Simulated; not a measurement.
# GeH4, PBE: a self-consistent calculation at fixed positions

Program: an electronic-structure code (development build), plane waves with its own PAW datasets. The system is an isolated atom, molecule or cluster in a periodic box.

## Input

Lengths are in Å, energies in eV and positions fractional. Keys for the starting density, mixing and convergence are left out.

```yaml
crystal:
  lattice:
    - [9.957031, 0.0, 0.0]
    - [0.0, 10.189051, 0.0]
    - [0.0, 0.0, 10.028215]
  atoms:
    - { symbol: Ge, position: [0.539761241, 0.493931065, 0.52413823] }
    - { symbol: H, position: [0.394281052, 0.521391187, 0.522424619] }
    - { symbol: H, position: [0.605718948, 0.614697315, 0.572157638] }
    - { symbol: H, position: [0.587620041, 0.385302685, 0.608517679] }
    - { symbol: H, position: [0.593817077, 0.467844826, 0.391482321] }
kpoints:
  mp_grid: { grid: [1, 1, 1], shift: [0.0, 0.0, 0.0] }
magnetization:
  spin_polarized: false
scf:
  occupations: { method: fermi_dirac }
  lower_state_search: "off"
hamiltonian:
  pseudopotentials: { kind: paw }
  xc: pbe
basis:
  ecutwfc: 420
```

## Result

- Free energy: -4357.7240 eV per cell, -871.5448 eV per atom (its zero depends on the PAW datasets)
- Energy extrapolated to zero smearing: -4357.7240 eV per cell
- Valence electrons: 18
- k-points at the start of the run: 1
- Spin: not polarised

Electrons near each atom are the smooth valence density's integral over a sphere (radii in Å: Ge 1.40, H 0.66). The spheres may overlap, only waves up to 11 Å⁻¹ are summed, and the values aren't ionic charges.

| Atom | Electrons |
|---|---|
| Ge 1 | 13.83 |
| H 2 | 0.72 |
| H 3 | 0.73 |
| H 4 | 0.72 |
| H 5 | 0.74 |

Long-wave Fourier components of the smooth valence density, as its integral over the cell times exp(-iG·r), in electrons:

| h k l | d, Å | Re | Im |
|---|---|---|---|
| 0 1 0 | 10.189 | -16.8 | -0.57 |
| 0 0 1 | 10.028 | -16.6 | 2.59 |
| 1 0 0 | 9.957 | -16.1 | 4.38 |
| 0 1 1 | 7.147 | 15.6 | -1.82 |
| 0 1 -1 | 7.147 | 15.5 | 2.66 |
| 1 1 0 | 7.121 | 15.4 | -3.37 |
| 1 -1 0 | 7.121 | 14.9 | -4.51 |
| 1 0 1 | 7.066 | 14.3 | -6.21 |
| 1 0 -1 | 7.066 | 15.6 | -1.57 |
| 1 1 1 | 5.806 | -13.8 | 5.12 |
| 1 1 -1 | 5.806 | -14.7 | 1.05 |
| 1 -1 1 | 5.806 | -13.3 | 6.01 |
| 1 -1 -1 | 5.806 | -14.5 | 1.92 |
| 0 2 0 | 5.095 | 13.9 | 1.02 |

This state isn't known to be the ground state.
